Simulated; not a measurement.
# Cu6N2PbO3Zr, r2SCAN: a self-consistent calculation at fixed positions

Program: an electronic-structure code (development build), plane waves with its own PAW datasets. The cell is a stack of two films. It was generated, and needn't be a real material.

## Input

Lengths are in Å, energies in eV and positions fractional. Keys for the starting density, mixing and convergence are left out.

```yaml
crystal:
  lattice:
    - [3.877163, -0.093736, -0.092676]
    - [0.091329, -3.902539, -0.016477]
    - [-0.293798, 0.052419, 11.985685]
  atoms:
    - { symbol: Cu, position: [0.319788, 0.525593, 0.065242] }
    - { symbol: Cu, position: [0.292307, 0.529152, 0.343274] }
    - { symbol: Cu, position: [0.826064, 0.522739, 0.205818] }
    - { symbol: Cu, position: [0.812168, 0.534527, 0.47411] }
    - { symbol: Cu, position: [0.805484, 0.015439, 0.063337] }
    - { symbol: Cu, position: [0.805469, 0.021952, 0.343096] }
    - { symbol: "N", position: [0.80167, 0.53807, 0.065196] }
    - { symbol: "N", position: [0.804682, 0.515356, 0.339642] }
    - { symbol: Pb, position: [0.610191, 0.052988, 0.864015] }
    - { symbol: O, position: [0.62794, 0.522749, 0.682739] }
    - { symbol: O, position: [0.116611, 0.993459, 0.686364] }
    - { symbol: O, position: [0.110103, 0.525294, 0.867286] }
    - { symbol: Zr, position: [0.117727, 0.519587, 0.692128] }
kpoints:
  mp_grid: { grid: [5, 5, 2], shift: [0.5, 0.0, 0.5] }
magnetization:
  spin_polarized: false
scf:
  occupations: { method: fermi_dirac, width: 0.0173 }
  lower_state_search: "off"
hamiltonian:
  pseudopotentials: { kind: paw }
  xc: r2scan
basis:
  ecutwfc: 500
```

## Result

- Free energy: -58375.5621 eV per cell, -4490.4279 eV per atom (its zero depends on the PAW datasets)
- Energy extrapolated to zero smearing: -58375.5621 eV per cell
- Valence electrons: 168
- k-points at the start of the run: 25
- Spin: not polarised

Electrons near each atom are the smooth valence density's integral over a sphere (radii in Å: Cu 1.40, N 1.02, Pb 1.40, O 0.95, Zr 1.40). The spheres may overlap, only waves up to 11 Å⁻¹ are summed, and the values aren't ionic charges.

| Atom | Electrons |
|---|---|
| Cu 1 | 18.90 |
| Cu 2 | 18.99 |
| Cu 3 | 20.51 |
| Cu 4 | 19.36 |
| Cu 5 | 19.02 |
| Cu 6 | 18.94 |
| N 7 | 5.18 |
| N 8 | 5.63 |
| Pb 9 | 11.83 |
| O 10 | 5.84 |
| O 11 | 5.86 |
| O 12 | 5.60 |
| Zr 13 | 11.08 |

Long-wave Fourier components of the smooth valence density, as its integral over the cell times exp(-iG·r), in electrons:

| h k l | d, Å | Re | Im |
|---|---|---|---|
| 0 0 1 | 11.975 | 6.26 | -36.8 |
| 0 0 2 | 5.987 | -3.60 | 6.37 |
| 0 0 3 | 3.992 | 26.9 | -36.0 |
| 0 1 0 | 3.899 | -42.7 | 8.46 |
| 1 0 0 | 3.870 | 18.6 | 34.4 |
| 1 0 -1 | 3.736 | -31.8 | 1.99 |
| 0 1 -1 | 3.715 | 10.0 | -22.1 |
| 0 1 1 | 3.700 | 18.6 | 14.8 |
| 1 0 1 | 3.632 | 13.3 | -12.1 |
| 1 0 -2 | 3.324 | -2.61 | 11.5 |
| 0 1 -2 | 3.278 | -1.34 | -8.72 |
| 0 1 2 | 3.257 | 5.70 | 10.9 |
| 1 0 2 | 3.182 | -6.75 | 1.24 |
| 0 0 4 | 2.994 | -17.5 | -21.7 |

This state isn't known to be the ground state.
